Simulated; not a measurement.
# TmNi2Ta2, r2SCAN +U: a self-consistent calculation at fixed positions

Program: an electronic-structure code (development build), plane waves with its own PAW datasets. The cell is a known structure type with other elements put in, then strained and with its atoms displaced. It was generated, and needn't be a real material.

## Input

Lengths are in Å, energies in eV and positions fractional. Keys for the starting density, mixing and convergence are left out.

```yaml
crystal:
  lattice:
    - [0.016531, 3.955233, -0.000375]
    - [3.939822, 0.016531, -0.013386]
    - [1.993791, 1.986319, -4.627168]
  atoms:
    - { symbol: Tm, position: [0.018926, 0.999874, 0.982173] }
    - { symbol: Ni, position: [0.365403, 0.375734, 0.251987] }
    - { symbol: Ni, position: [0.596938, 0.6315, 0.760464] }
    - { symbol: Ta, position: [0.76457, 0.240122, 0.503583] }
    - { symbol: Ta, position: [0.233573, 0.743985, 0.491508] }
kpoints:
  mp_grid: { grid: [5, 5, 4], shift: [0.5, 0.5, 0.0] }
magnetization:
  spin_polarized: false
scf:
  occupations: { method: fermi_dirac }
hamiltonian:
  pseudopotentials: { kind: paw }
  xc: r2scan
  hubbard:
    projectors: all-electron-ortho-atomic
    sites:
      - { species: Ni, l: d, u_eff: 3.48 }
      - { species: Tm, l: f, u_eff: 4.98 }
basis:
  ecutwfc: 500
```

## Result

- Free energy: -44492.9637 eV per cell, -8898.5927 eV per atom (its zero depends on the PAW datasets)
- Energy extrapolated to zero smearing: -44492.8540 eV per cell
- Valence electrons: 85
- k-points at the start of the run: 51
- Spin: not polarised

Electrons near each atom are the smooth valence density's integral over a sphere (radii in Å: Tm 1.40, Ni 1.38, Ta 1.40). The spheres may overlap, only waves up to 11 Å⁻¹ are summed, and the values aren't ionic charges.

| Atom | Electrons |
|---|---|
| Tm 1 | 21.14 |
| Ni 2 | 18.94 |
| Ni 3 | 18.78 |
| Ta 4 | 11.98 |
| Ta 5 | 11.95 |

Eigenvalues of the Hubbard occupation matrices (for one spin):

- Tm 1 4f: 0.23 1.00 1.00 1.00 1.00 1.00 1.00
- Ni 2 3d: 0.85 0.87 0.89 0.90 0.90
- Ni 3 3d: 0.86 0.86 0.90 0.90 0.91

Long-wave Fourier components of the smooth valence density, as its integral over the cell times exp(-iG·r), in electrons:

| h k l | d, Å | Re | Im |
|---|---|---|---|
| 0 0 1 | 4.620 | 0.70 | 1.83 |
| 1 0 1 | 3.636 | -5.04 | -1.77 |
| 1 0 0 | 3.636 | -3.12 | -4.68 |
| 0 1 1 | 3.633 | -4.15 | 3.35 |
| 0 1 0 | 3.615 | -2.99 | 0.49 |
| 1 1 1 | 2.803 | 29.5 | 0.55 |
| 1 -1 0 | 2.780 | 29.0 | 2.46 |
| 0 1 2 | 2.435 | 28.6 | 1.38 |
| 1 0 2 | 2.430 | 32.6 | 2.19 |
| 1 0 -1 | 2.430 | 28.3 | -0.64 |
| 0 1 -1 | 2.419 | 30.1 | -1.23 |
| 1 1 2 | 2.402 | 23.2 | 2.26 |
| 1 1 0 | 2.391 | 23.8 | -0.97 |
| 1 -1 -1 | 2.387 | 25.0 | -3.22 |

This state isn't known to be the ground state.
